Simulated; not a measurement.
# ScCs3F6, PBE: a self-consistent calculation at fixed positions

Program: an electronic-structure code (development build), plane waves with its own PAW datasets. The cell is a known structure type with other elements put in, at an estimated volume. It was generated, and needn't be a real material.

## Input

Lengths are in Å, energies in eV and positions fractional. Keys for the starting density, mixing and convergence are left out.

```yaml
crystal:
  lattice:
    - [0.0, 6.797669, 0.0]
    - [6.797669, 0.0, 0.0]
    - [3.398835, 3.398835, -4.824471]
  atoms:
    - { symbol: Sc, position: [0.0, 0.0, 0.0] }
    - { symbol: Cs, position: [0.5, 0.5, 0.0] }
    - { symbol: F, position: [0.0, 0.29, 0.0] }
    - { symbol: F, position: [0.29, 0.0, 0.0] }
    - { symbol: F, position: [0.0, 0.71, 0.0] }
    - { symbol: F, position: [0.71, 0.0, 0.0] }
    - { symbol: F, position: [0.21, 0.21, 0.58] }
    - { symbol: F, position: [0.79, 0.79, 0.42] }
    - { symbol: Cs, position: [0.75, 0.25, 0.5] }
    - { symbol: Cs, position: [0.25, 0.75, 0.5] }
kpoints:
  mp_grid: { grid: [3, 3, 4], shift: [0.0, 0.0, 0.0] }
magnetization:
  spin_polarized: false
scf:
  occupations: { method: fermi_dirac, width: 0.0205 }
  lower_state_search: "off"
hamiltonian:
  pseudopotentials: { kind: paw }
  xc: pbe
basis:
  ecutwfc: 420
```

## Result

- Free energy: -24013.7184 eV per cell, -2401.3718 eV per atom (its zero depends on the PAW datasets)
- Energy extrapolated to zero smearing: -24013.7184 eV per cell
- Valence electrons: 80
- k-points at the start of the run: 14
- Spin: not polarised

Electrons near each atom are the smooth valence density's integral over a sphere (radii in Å: Sc 1.40, Cs 1.40, F 0.96). The spheres may overlap, only waves up to 11 Å⁻¹ are summed, and the values aren't ionic charges.

| Atom | Electrons |
|---|---|
| Sc 1 | 10.43 |
| Cs 2 | 6.69 |
| F 3 | 6.73 |
| F 4 | 6.73 |
| F 5 | 6.73 |
| F 6 | 6.73 |
| F 7 | 6.71 |
| F 8 | 6.71 |
| Cs 9 | 6.71 |
| Cs 10 | 6.71 |

Long-wave Fourier components of the smooth valence density, as the integral over the cell of the density times exp(-iG·r), in electrons:

| h k l | d, Å | Re | Im |
|---|---|---|---|
| 0 1 0 | 5.557 | 16.0 | 0.00 |
| 0 1 1 | 5.557 | 16.0 | 0.00 |
| 1 0 0 | 5.557 | 16.0 | 0.00 |
| 1 0 1 | 5.557 | 16.0 | 0.00 |
| 0 0 1 | 4.824 | 17.4 | 0.00 |
| 1 1 1 | 4.807 | 9.15 | 0.00 |
| 1 -1 0 | 4.807 | 9.15 | 0.00 |
| 1 1 0 | 3.405 | 1.95 | 0.00 |
| 1 1 2 | 3.405 | 1.95 | 0.00 |
| 1 -1 1 | 3.405 | 1.95 | 0.00 |
| 1 -1 -1 | 3.405 | 1.95 | 0.00 |
| 0 2 1 | 3.399 | 31.5 | 0.00 |
| 2 0 1 | 3.399 | 31.5 | 0.00 |
| 0 1 2 | 2.907 | 4.04 | 0.00 |

This state isn't known to be the ground state.
